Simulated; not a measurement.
# MnSr7F16, PBE +U: a self-consistent calculation at fixed positions

Program: an electronic-structure code (development build), plane waves with its own PAW datasets. The cell is a crystal's, with a point defect. It was generated, and needn't be a real material.

## Input

Lengths are in Å, energies in eV and positions fractional. Keys for the starting density, mixing and convergence are left out.

```yaml
crystal:
  lattice:
    - [0.0, 5.79779861, 5.79779861]
    - [5.79779861, 0.0, 5.79779861]
    - [5.79779861, 5.79779861, 0.0]
  atoms:
    - { symbol: Mn, position: [0.0, 0.0, 0.0], spin: 5.0 }
    - { symbol: Sr, position: [0.0, 0.0, 0.5] }
    - { symbol: Sr, position: [0.0, 0.5, 0.0] }
    - { symbol: Sr, position: [0.0, 0.5, 0.5] }
    - { symbol: Sr, position: [0.5, 0.0, 0.0] }
    - { symbol: Sr, position: [0.5, 0.0, 0.5] }
    - { symbol: Sr, position: [0.5, 0.5, 0.0] }
    - { symbol: Sr, position: [0.5, 0.5, 0.5] }
    - { symbol: F, position: [0.125, 0.125, 0.125] }
    - { symbol: F, position: [0.125, 0.125, 0.625] }
    - { symbol: F, position: [0.125, 0.625, 0.125] }
    - { symbol: F, position: [0.125, 0.625, 0.625] }
    - { symbol: F, position: [0.625, 0.125, 0.125] }
    - { symbol: F, position: [0.625, 0.125, 0.625] }
    - { symbol: F, position: [0.625, 0.625, 0.125] }
    - { symbol: F, position: [0.625, 0.625, 0.625] }
    - { symbol: F, position: [0.375, 0.375, 0.375] }
    - { symbol: F, position: [0.375, 0.375, 0.875] }
    - { symbol: F, position: [0.375, 0.875, 0.375] }
    - { symbol: F, position: [0.375, 0.875, 0.875] }
    - { symbol: F, position: [0.875, 0.375, 0.375] }
    - { symbol: F, position: [0.875, 0.375, 0.875] }
    - { symbol: F, position: [0.875, 0.875, 0.375] }
    - { symbol: F, position: [0.875, 0.875, 0.875] }
kpoints:
  mp_grid: { grid: [3, 3, 3], shift: [0.0, 0.0, 0.0] }
magnetization:
  spin_polarized: true
scf:
  occupations: { method: fermi_dirac }
hamiltonian:
  pseudopotentials: { kind: paw }
  xc: pbe
  hubbard:
    projectors: all-electron-ortho-atomic
    sites: [{ species: Mn, l: d, u_eff: 6.22 }]
basis:
  ecutwfc: 420
```

## Result

- Free energy: -41685.9495 eV per cell, -1736.9146 eV per atom (its zero depends on the PAW datasets)
- Energy extrapolated to zero smearing: -41685.9495 eV per cell
- Valence electrons: 197
- k-points at the start of the run: 4
- Spin: collinear
- Total spin moment of the cell: about 5.0 μB

Electrons near each atom are the smooth valence density's integral over a sphere (radii in Å: Mn 1.40, Sr 1.40, F 0.96). The spheres may overlap, only waves up to 11 Å⁻¹ are summed, and the values aren't ionic charges. The spin moments are the program's own, from other spheres that don't overlap.

| Atom | Electrons | Spin moment, μB |
|---|---|---|
| Mn 1 | 13.31 | 4.61 |
| Sr 2 | 8.06 | 0.00 |
| Sr 3 | 8.06 | 0.00 |
| Sr 4 | 8.06 | 0.00 |
| Sr 5 | 8.06 | 0.00 |
| Sr 6 | 8.06 | 0.00 |
| Sr 7 | 8.06 | 0.00 |
| Sr 8 | 8.06 | 0.00 |
| F 9 | 6.70 | 0.00 |
| F 10 | 6.70 | 0.00 |
| F 11 | 6.70 | 0.00 |
| F 12 | 6.72 | 0.00 |
| F 13 | 6.70 | 0.00 |
| F 14 | 6.72 | 0.00 |
| F 15 | 6.72 | 0.00 |
| F 16 | 6.72 | 0.00 |
| F 17 | 6.72 | 0.00 |
| F 18 | 6.72 | 0.00 |
| F 19 | 6.72 | 0.00 |
| F 20 | 6.70 | 0.00 |
| F 21 | 6.72 | 0.00 |
| F 22 | 6.70 | 0.00 |
| F 23 | 6.70 | 0.00 |
| F 24 | 6.70 | 0.00 |

Eigenvalues of the Hubbard occupation matrices (spin up; spin down):

- Mn 1 3d: 1.00 1.00 1.00 1.00 1.00; 0.01 0.01 0.03 0.03 0.03

Long-wave Fourier components of the smooth valence density, as its integral over the cell times exp(-iG·r), in electrons:

| h k l | d, Å | Re | Im |
|---|---|---|---|
| 0 0 1 | 6.695 | 5.25 | 0.00 |
| 0 1 0 | 6.695 | 5.25 | 0.00 |
| 1 0 0 | 6.695 | 5.25 | 0.00 |
| 1 1 1 | 6.695 | 5.25 | 0.00 |
| 0 1 1 | 5.798 | 5.34 | 0.00 |
| 1 0 1 | 5.798 | 5.34 | 0.00 |
| 1 1 0 | 5.798 | 5.34 | 0.00 |
| 0 1 -1 | 4.100 | 5.43 | 0.00 |
| 1 0 -1 | 4.100 | 5.43 | 0.00 |
| 1 1 2 | 4.100 | 5.43 | 0.00 |
| 1 2 1 | 4.100 | 5.43 | 0.00 |
| 1 -1 0 | 4.100 | 5.43 | 0.00 |
| 2 1 1 | 4.100 | 5.43 | 0.00 |
| 0 1 2 | 3.496 | 5.52 | 0.00 |

This state isn't known to be the ground state.
